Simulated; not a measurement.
# RbBi, PBE: a self-consistent calculation at fixed positions

Program: an electronic-structure code (development build), plane waves with its own PAW datasets. The cell is a known structure type with other elements put in, then strained and with its atoms displaced. It was generated, and needn't be a real material.

## Input

Lengths are in Å, energies in eV and positions fractional. Keys for the starting density, mixing and convergence are left out.

```yaml
crystal:
  lattice:
    - [-0.003561, 3.44654, 3.469261]
    - [3.406479, 0.05616, 3.40954]
    - [3.432713, 3.413053, 0.029926]
  atoms:
    - { symbol: Rb, position: [0.992534, 0.025178, 0.974444] }
    - { symbol: Bi, position: [0.510972, 0.480759, 0.50623] }
kpoints:
  mp_grid: { grid: [5, 5, 5], shift: [0.5, 0.5, 0.0] }
magnetization:
  spin_polarized: false
scf:
  occupations: { method: fermi_dirac }
  lower_state_search: "off"
hamiltonian:
  pseudopotentials: { kind: paw }
  xc: pbe
basis:
  ecutwfc: 420
```

## Result

- Free energy: -15662.7769 eV per cell, -7831.3884 eV per atom (its zero depends on the PAW datasets)
- Energy extrapolated to zero smearing: -15662.6992 eV per cell
- Valence electrons: 24
- k-points at the start of the run: 63
- Spin: not polarised

Electrons near each atom are the smooth valence density's integral over a sphere (radii in Å: Rb 1.40, Bi 1.40). The spheres may overlap, only waves up to 11 Å⁻¹ are summed, and the values aren't ionic charges.

| Atom | Electrons |
|---|---|
| Rb 1 | 7.54 |
| Bi 2 | 12.82 |

Long-wave Fourier components of the smooth valence density, as its integral over the cell times exp(-iG·r), in electrons:

| h k l | d, Å | Re | Im |
|---|---|---|---|
| 1 0 0 | 3.981 | -4.56 | 0.96 |
| 1 1 1 | 3.976 | -4.58 | 0.14 |
| 0 0 1 | 3.929 | -4.61 | 1.27 |
| 0 1 0 | 3.889 | -4.51 | -2.06 |
| 1 1 0 | 3.423 | 13.8 | -0.06 |
| 0 1 1 | 3.421 | 13.7 | 0.74 |
| 1 0 1 | 3.401 | 13.5 | 0.01 |
| 2 1 1 | 2.445 | 9.06 | -0.05 |
| 1 0 -1 | 2.431 | 8.98 | -0.52 |
| 1 1 2 | 2.420 | 8.88 | 0.46 |
| 1 2 1 | 2.409 | 8.82 | 0.48 |
| 1 -1 0 | 2.404 | 8.69 | -0.53 |
| 0 1 -1 | 2.382 | 8.52 | 0.04 |
| 2 1 0 | 2.082 | -2.60 | -0.05 |

This state isn't known to be the ground state.
